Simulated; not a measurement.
# Si2Y, PBEsol: a self-consistent calculation at fixed positions

Program: an electronic-structure code (development build), plane waves with its own PAW datasets. The cell is disordered. It was generated, and needn't be a real material.

## Input

Lengths are in Å, energies in eV and positions fractional. Keys for the starting density, mixing and convergence are left out.

```yaml
crystal:
  lattice:
    - [4.248769, 0.645713, 0.001929]
    - [0.64297, 3.586379, -0.737605]
    - [-0.695268, -0.065893, 3.989601]
  atoms:
    - { symbol: Si, position: [0.094648, 0.657899, 0.195532] }
    - { symbol: Si, position: [0.435473, 0.076745, 0.949606] }
    - { symbol: "Y", position: [0.765061, 0.367322, 0.572569] }
kpoints:
  mp_grid: { grid: [5, 5, 5], shift: [0.5, 0.0, 0.0] }
magnetization:
  spin_polarized: false
scf:
  occupations: { method: fermi_dirac }
  lower_state_search: "off"
hamiltonian:
  pseudopotentials: { kind: paw }
  xc: pbesol
basis:
  ecutwfc: 420
```

## Result

- Free energy: -5038.3634 eV per cell, -1679.4545 eV per atom (its zero depends on the PAW datasets)
- Energy extrapolated to zero smearing: -5038.3310 eV per cell
- Valence electrons: 19
- k-points at the start of the run: 63
- Spin: not polarised

Electrons near each atom are the smooth valence density's integral over a sphere (radii in Å: Si 1.40, Y 1.40). The spheres may overlap, only waves up to 11 Å⁻¹ are summed, and the values aren't ionic charges.

| Atom | Electrons |
|---|---|
| Si 1 | 3.39 |
| Si 2 | 3.39 |
| Y 3 | 9.09 |

Long-wave Fourier components of the smooth valence density, as its integral over the cell times exp(-iG·r), in electrons:

| h k l | d, Å | Re | Im |
|---|---|---|---|
| 1 0 0 | 4.056 | 0.48 | 5.09 |
| 0 0 1 | 3.910 | -3.69 | 1.81 |
| 0 1 0 | 3.456 | -3.61 | -3.98 |
| 1 1 0 | 3.108 | 2.48 | -2.72 |
| 1 0 -1 | 2.973 | 1.63 | -4.32 |
| 0 1 -1 | 2.892 | 1.12 | 3.86 |
| 1 1 -1 | 2.814 | -6.20 | 2.44 |
| 1 0 1 | 2.679 | -3.09 | -5.03 |
| 0 1 1 | 2.366 | 3.95 | 1.57 |
| 1 -1 0 | 2.322 | -3.47 | -2.59 |
| 1 1 1 | 2.174 | -0.91 | 3.14 |
| 1 -1 1 | 2.065 | 2.88 | 0.54 |
| 2 0 0 | 2.028 | -2.81 | 0.54 |
| 2 1 0 | 2.020 | 2.39 | 1.80 |

This state isn't known to be the ground state.
